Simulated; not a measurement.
# Pd2InSc, r2SCAN: a self-consistent calculation at fixed positions

Program: an electronic-structure code (development build), plane waves with its own PAW datasets. The cell is a known structure type with other elements put in, then strained and with its atoms displaced. It was generated, and needn't be a real material.

## Input

Lengths are in Å, energies in eV and positions fractional. Keys for the starting density, mixing and convergence are left out.

```yaml
crystal:
  lattice:
    - [0.022774, 3.161499, 3.158324]
    - [3.167372, 0.002752, 3.178346]
    - [3.129866, 3.144015, 0.040258]
  atoms:
    - { symbol: Pd, position: [0.240981, 0.252529, 0.253337] }
    - { symbol: Pd, position: [0.75373, 0.750225, 0.751689] }
    - { symbol: In, position: [0.998874, 0.999911, 0.008355] }
    - { symbol: Sc, position: [0.495776, 0.505166, 0.489802] }
kpoints:
  mp_grid: { grid: [5, 5, 5], shift: [0.0, 0.0, 0.0] }
magnetization:
  spin_polarized: false
scf:
  occupations: { method: fermi_dirac }
  lower_state_search: "off"
hamiltonian:
  pseudopotentials: { kind: paw }
  xc: r2scan
basis:
  ecutwfc: 500
```

## Result

- Free energy: -21727.0312 eV per cell, -5431.7578 eV per atom (its zero depends on the PAW datasets)
- Energy extrapolated to zero smearing: -21726.9925 eV per cell
- Valence electrons: 60
- k-points at the start of the run: 63
- Spin: not polarised

Electrons near each atom are the smooth valence density's integral over a sphere (radii in Å: Pd 1.40, In 1.40, Sc 1.40). The spheres may overlap, only waves up to 11 Å⁻¹ are summed, and the values aren't ionic charges.

| Atom | Electrons |
|---|---|
| Pd 1 | 17.56 |
| Pd 2 | 17.57 |
| In 3 | 11.82 |
| Sc 4 | 9.78 |

Long-wave Fourier components of the smooth valence density, as its integral over the cell times exp(-iG·r), in electrons:

| h k l | d, Å | Re | Im |
|---|---|---|---|
| 1 1 1 | 3.657 | 0.76 | -0.82 |
| 0 1 0 | 3.653 | 1.30 | 0.24 |
| 1 0 0 | 3.622 | 2.56 | -0.11 |
| 0 0 1 | 3.595 | 1.35 | -0.93 |
| 1 0 1 | 3.151 | -9.83 | 0.22 |
| 1 1 0 | 3.148 | -9.78 | -0.17 |
| 0 1 1 | 3.137 | -9.78 | 0.39 |
| 1 2 1 | 2.244 | 27.5 | -0.41 |
| 2 1 1 | 2.234 | 27.3 | 0.34 |
| 1 -1 0 | 2.228 | 27.3 | 0.74 |
| 0 1 -1 | 2.220 | 27.1 | -0.03 |
| 1 1 2 | 2.218 | 27.1 | -0.37 |
| 1 0 -1 | 2.201 | 26.8 | 0.70 |
| 2 2 1 | 1.910 | 1.47 | -0.36 |

This state isn't known to be the ground state.
